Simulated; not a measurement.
# In2Pt2O8, PBEsol: a self-consistent calculation at fixed positions

Program: an electronic-structure code (development build), plane waves with its own PAW datasets. The cell is a slab in vacuum. It was generated, and needn't be a real material.

## Input

Lengths are in Å, energies in eV and positions fractional. Keys for the starting density, mixing and convergence are left out.

```yaml
crystal:
  lattice:
    - [4.727819, 0.0, 0.0]
    - [0.137489, -5.294895, 0.0]
    - [0.0, 0.0, 16.984054]
  atoms:
    - { symbol: In, position: [0.522229, 0.738857, 0.025434] }
    - { symbol: In, position: [0.487563, 0.21913, 0.155661] }
    - { symbol: Pt, position: [0.032998, 0.732852, 0.1976] }
    - { symbol: Pt, position: [0.999034, 0.19085, 0.306634] }
    - { symbol: O, position: [0.247874, 0.092347, 0.049332] }
    - { symbol: O, position: [0.730047, 0.411149, 0.047939] }
    - { symbol: O, position: [0.728266, 0.874626, 0.13136] }
    - { symbol: O, position: [0.290647, 0.592447, 0.123531] }
    - { symbol: O, position: [0.205619, 0.546338, 0.279365] }
    - { symbol: O, position: [0.759118, 0.93744, 0.287016] }
    - { symbol: O, position: [0.754134, 0.449224, 0.223366] }
    - { symbol: O, position: [0.190833, 0.042977, 0.221242] }
kpoints:
  mp_grid: { grid: [4, 4, 1], shift: [0.5, 0.0, 0.0] }
magnetization:
  spin_polarized: false
scf:
  occupations: { method: fermi_dirac, width: 0.1105 }
  lower_state_search: "off"
hamiltonian:
  pseudopotentials: { kind: paw }
  xc: pbesol
basis:
  ecutwfc: 420
```

## Result

- Free energy: -40285.1888 eV per cell, -3357.0991 eV per atom (its zero depends on the PAW datasets)
- Energy extrapolated to zero smearing: -40284.9626 eV per cell
- Valence electrons: 110
- k-points at the start of the run: 8
- Spin: not polarised

Electrons near each atom are the smooth valence density's integral over a sphere (radii in Å: In 1.40, Pt 1.40, O 0.95). The spheres may overlap, only waves up to 11 Å⁻¹ are summed, and the values aren't ionic charges.

| Atom | Electrons |
|---|---|
| In 1 | 11.53 |
| In 2 | 11.62 |
| Pt 3 | 17.75 |
| Pt 4 | 17.30 |
| O 5 | 5.35 |
| O 6 | 5.42 |
| O 7 | 5.62 |
| O 8 | 5.63 |
| O 9 | 5.56 |
| O 10 | 5.59 |
| O 11 | 5.51 |
| O 12 | 5.82 |

Long-wave Fourier components of the smooth valence density, as its integral over the cell times exp(-iG·r), in electrons:

| h k l | d, Å | Re | Im |
|---|---|---|---|
| 0 0 1 | 16.984 | 38.5 | -81.3 |
| 0 0 2 | 8.492 | -31.2 | -31.6 |
| 0 0 3 | 5.661 | -0.54 | 10.6 |
| 0 1 0 | 5.295 | 4.16 | 2.37 |
| 0 1 1 | 5.055 | -4.86 | 6.91 |
| 0 1 -1 | 5.055 | -0.77 | 15.8 |
| 1 0 0 | 4.726 | 9.42 | -1.58 |
| 1 0 1 | 4.553 | -19.7 | -18.7 |
| 1 0 -1 | 4.553 | -15.0 | 18.0 |
| 0 1 2 | 4.493 | 7.80 | 9.87 |
| 0 1 -2 | 4.493 | -16.0 | 2.69 |
| 0 0 4 | 4.246 | 14.3 | -9.88 |
| 1 0 2 | 4.130 | -31.7 | 17.3 |
| 1 0 -2 | 4.130 | -27.0 | -11.8 |

This state isn't known to be the ground state.
